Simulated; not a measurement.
# RbPt, a composed functional: a self-consistent calculation at fixed positions

Program: an electronic-structure code (development build), plane waves with its own PAW datasets. The cell is a known structure type with other elements put in, then strained and with its atoms displaced. It was generated, and needn't be a real material.

## Input

Lengths are in Å, energies in eV and positions fractional. Keys for the starting density, mixing and convergence are left out.

```yaml
crystal:
  lattice:
    - [-0.058078, 3.055514, 3.003724]
    - [3.007439, 0.005708, 2.939938]
    - [2.935429, 2.919718, 0.077718]
  atoms:
    - { symbol: Rb, position: [0.975629, 0.007523, 0.991799] }
    - { symbol: Pt, position: [0.49597, 0.520755, 0.484609] }
kpoints:
  mp_grid: { grid: [3, 3, 3], shift: [0, 0, 0] }
magnetization:
  spin_polarized: false
scf:
  occupations: { method: fermi_dirac }
hamiltonian:
  pseudopotentials: { kind: paw }
  xc: { exchange: pbe, correlation: pbe, exx: { coeff: 0.146 } }
basis:
  ecutwfc: 420
```

## Result

The hybrid ran on the mesh above. Its free energy and density were then corrected to a 5×5×5 mesh, by adding the change that a PBE run showed between the two meshes.

- Free energy: -15788.8594 eV per cell, -7894.4297 eV per atom (its zero depends on the PAW datasets)
- Valence electrons: 27
- k-points at the start of the run: 14
- Spin: not polarised

Electrons near each atom are the smooth valence density's integral over a sphere (radii in Å: Rb 1.40, Pt 1.40). The spheres may overlap, only waves up to 11 Å⁻¹ are summed, and the values aren't ionic charges.

| Atom | Electrons |
|---|---|
| Rb 1 | 7.61 |
| Pt 2 | 16.90 |

Long-wave Fourier components of the smooth valence density, as its integral over the cell times exp(-iG·r), in electrons:

| h k l | d, Å | Re | Im |
|---|---|---|---|
| 1 0 0 | 3.530 | -7.58 | 0.44 |
| 1 1 1 | 3.442 | -7.49 | 0.86 |
| 0 1 0 | 3.430 | -7.32 | 1.37 |
| 0 0 1 | 3.322 | -7.23 | -0.92 |
| 0 1 1 | 2.998 | 15.1 | -0.35 |
| 1 0 1 | 2.980 | 14.8 | 2.15 |
| 1 1 0 | 2.930 | 14.7 | -0.72 |
| 1 -1 0 | 2.161 | 9.47 | 1.59 |
| 2 1 1 | 2.141 | 9.36 | 0.79 |
| 1 2 1 | 2.102 | 9.08 | -0.75 |
| 1 0 -1 | 2.089 | 9.01 | -0.29 |
| 1 1 2 | 2.069 | 8.79 | 1.02 |
| 0 1 -1 | 2.041 | 8.47 | -1.71 |
| 2 0 1 | 1.841 | -4.15 | -0.32 |

This state isn't known to be the ground state.
